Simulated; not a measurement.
# Gd2Ga2Ti2, a composed functional: a self-consistent calculation at fixed positions

Program: an electronic-structure code (development build), plane waves with its own PAW datasets. The cell is a known structure type with other elements put in, at an estimated volume. It was generated, and needn't be a real material.

## Input

Lengths are in Å, energies in eV and positions fractional. Keys for the starting density, mixing and convergence are left out.

```yaml
crystal:
  lattice:
    - [0.0, 4.13072135, 0.0]
    - [4.13072135, 0.0, 0.0]
    - [2.06536068, 2.06536068, -7.84023003]
  atoms:
    - { symbol: Gd, position: [0.331, 0.331, 0.338] }
    - { symbol: Gd, position: [0.669, 0.669, 0.662] }
    - { symbol: Ga, position: [0.14, 0.14, 0.72] }
    - { symbol: Ga, position: [0.86, 0.86, 0.28] }
    - { symbol: Ti, position: [0.5, 0.0, 0.0] }
    - { symbol: Ti, position: [0.0, 0.5, 0.0] }
kpoints:
  mp_grid: { grid: [5, 5, 3], shift: [0.5, 0.5, 0.5] }
magnetization:
  spin_polarized: false
scf:
  occupations: { method: fermi_dirac }
  lower_state_search: "off"
hamiltonian:
  pseudopotentials: { kind: paw }
  xc:
    exchange: { pbe: { weight: 1.0, kappa: 0.881, mu: 0.1889 } }
    correlation: pbesol
basis:
  ecutwfc: 420
```

## Result

- Free energy: -31147.4348 eV per cell, -5191.2391 eV per atom (its zero depends on the PAW datasets)
- Energy extrapolated to zero smearing: -31146.5342 eV per cell
- Valence electrons: 86
- k-points at the start of the run: 24
- Spin: not polarised

Electrons near each atom are the smooth valence density's integral over a sphere (radii in Å: Gd 1.40, Ga 1.40, Ti 1.40). The spheres may overlap, only waves up to 11 Å⁻¹ are summed, and the values aren't ionic charges.

| Atom | Electrons |
|---|---|
| Gd 1 | 15.88 |
| Gd 2 | 15.88 |
| Ga 3 | 12.14 |
| Ga 4 | 12.14 |
| Ti 5 | 10.72 |
| Ti 6 | 10.72 |

Long-wave Fourier components of the smooth valence density, as its integral over the cell times exp(-iG·r), in electrons:

| h k l | d, Å | Re | Im |
|---|---|---|---|
| 0 0 1 | 7.840 | 0.27 | 0.00 |
| 0 1 0 | 3.994 | 0.74 | 0.00 |
| 0 1 1 | 3.994 | 0.74 | 0.00 |
| 1 0 0 | 3.994 | 0.74 | 0.00 |
| 1 0 1 | 3.994 | 0.74 | 0.00 |
| 0 0 2 | 3.920 | -13.4 | 0.00 |
| 0 1 2 | 3.241 | 5.65 | 0.00 |
| 0 1 -1 | 3.241 | 5.65 | 0.00 |
| 1 0 2 | 3.241 | 5.65 | 0.00 |
| 1 0 -1 | 3.241 | 5.65 | 0.00 |
| 1 -1 0 | 2.921 | 24.3 | 0.00 |
| 1 1 1 | 2.921 | 24.3 | 0.00 |
| 1 1 0 | 2.737 | -26.8 | 0.00 |
| 1 1 2 | 2.737 | -26.8 | 0.00 |

This state isn't known to be the ground state.
